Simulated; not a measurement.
# Ca4Zn8, a composed functional: a self-consistent calculation at fixed positions

Program: an electronic-structure code (development build), plane waves with its own PAW datasets. The cell is a known structure type with other elements put in, at an estimated volume. It was generated, and needn't be a real material.

## Input

Lengths are in Å, energies in eV and positions fractional. Keys for the starting density, mixing and convergence are left out.

```yaml
crystal:
  lattice:
    - [7.633877, 0.0, 0.0]
    - [0.0, 9.475965, 0.0]
    - [0.0, 0.0, 3.568008]
  atoms:
    - { symbol: Ca, position: [0.111, 0.811, 0.25] }
    - { symbol: Ca, position: [0.889, 0.189, 0.75] }
    - { symbol: Ca, position: [0.611, 0.689, 0.75] }
    - { symbol: Ca, position: [0.389, 0.311, 0.25] }
    - { symbol: Zn, position: [0.119, 0.103, 0.25] }
    - { symbol: Zn, position: [0.881, 0.897, 0.75] }
    - { symbol: Zn, position: [0.619, 0.397, 0.75] }
    - { symbol: Zn, position: [0.381, 0.603, 0.25] }
    - { symbol: Zn, position: [0.842, 0.614, 0.25] }
    - { symbol: Zn, position: [0.158, 0.386, 0.75] }
    - { symbol: Zn, position: [0.342, 0.886, 0.75] }
    - { symbol: Zn, position: [0.658, 0.114, 0.25] }
kpoints:
  mp_grid: { grid: [3, 2, 5], shift: [0.5, 0.5, 0.5] }
magnetization:
  spin_polarized: false
scf:
  occupations: { method: fermi_dirac }
  lower_state_search: "off"
hamiltonian:
  pseudopotentials: { kind: paw }
  xc: { exchange: { rpbe: 0.45, pbe: 0.55 }, correlation: lda }
basis:
  ecutwfc: 420
```

## Result

- Free energy: -34193.1895 eV per cell, -2849.4325 eV per atom (its zero depends on the PAW datasets)
- Energy extrapolated to zero smearing: -34193.0866 eV per cell
- Valence electrons: 136
- k-points at the start of the run: 6
- Spin: not polarised

Electrons near each atom are the smooth valence density's integral over a sphere (radii in Å: Ca 1.40, Zn 1.40). The spheres may overlap, only waves up to 11 Å⁻¹ are summed, and the values aren't ionic charges.

| Atom | Electrons |
|---|---|
| Ca 1 | 8.77 |
| Ca 2 | 8.77 |
| Ca 3 | 8.77 |
| Ca 4 | 8.77 |
| Zn 5 | 11.27 |
| Zn 6 | 11.27 |
| Zn 7 | 11.27 |
| Zn 8 | 11.27 |
| Zn 9 | 11.20 |
| Zn 10 | 11.20 |
| Zn 11 | 11.20 |
| Zn 12 | 11.20 |

Long-wave Fourier components of the smooth valence density, as its integral over the cell times exp(-iG·r), in electrons:

| h k l | d, Å | Re | Im |
|---|---|---|---|
| 1 1 0 | 5.945 | 17.1 | 0.00 |
| 1 -1 0 | 5.945 | 17.1 | 0.00 |
| 0 2 0 | 4.738 | -5.04 | 0.00 |
| 1 2 0 | 4.026 | 19.3 | 0.00 |
| 1 -2 0 | 4.026 | -19.3 | 0.00 |
| 2 0 0 | 3.817 | -7.73 | 0.00 |
| 2 1 0 | 3.541 | -21.1 | 0.00 |
| 2 -1 0 | 3.541 | 21.1 | 0.00 |
| 1 0 1 | 3.232 | -9.71 | 0.00 |
| 1 0 -1 | 3.232 | 9.71 | 0.00 |
| 1 1 1 | 3.059 | 13.3 | 0.00 |
| 1 1 -1 | 3.059 | -13.3 | 0.00 |
| 1 -1 1 | 3.059 | -13.3 | 0.00 |
| 1 -1 -1 | 3.059 | 13.3 | 0.00 |

This state isn't known to be the ground state.
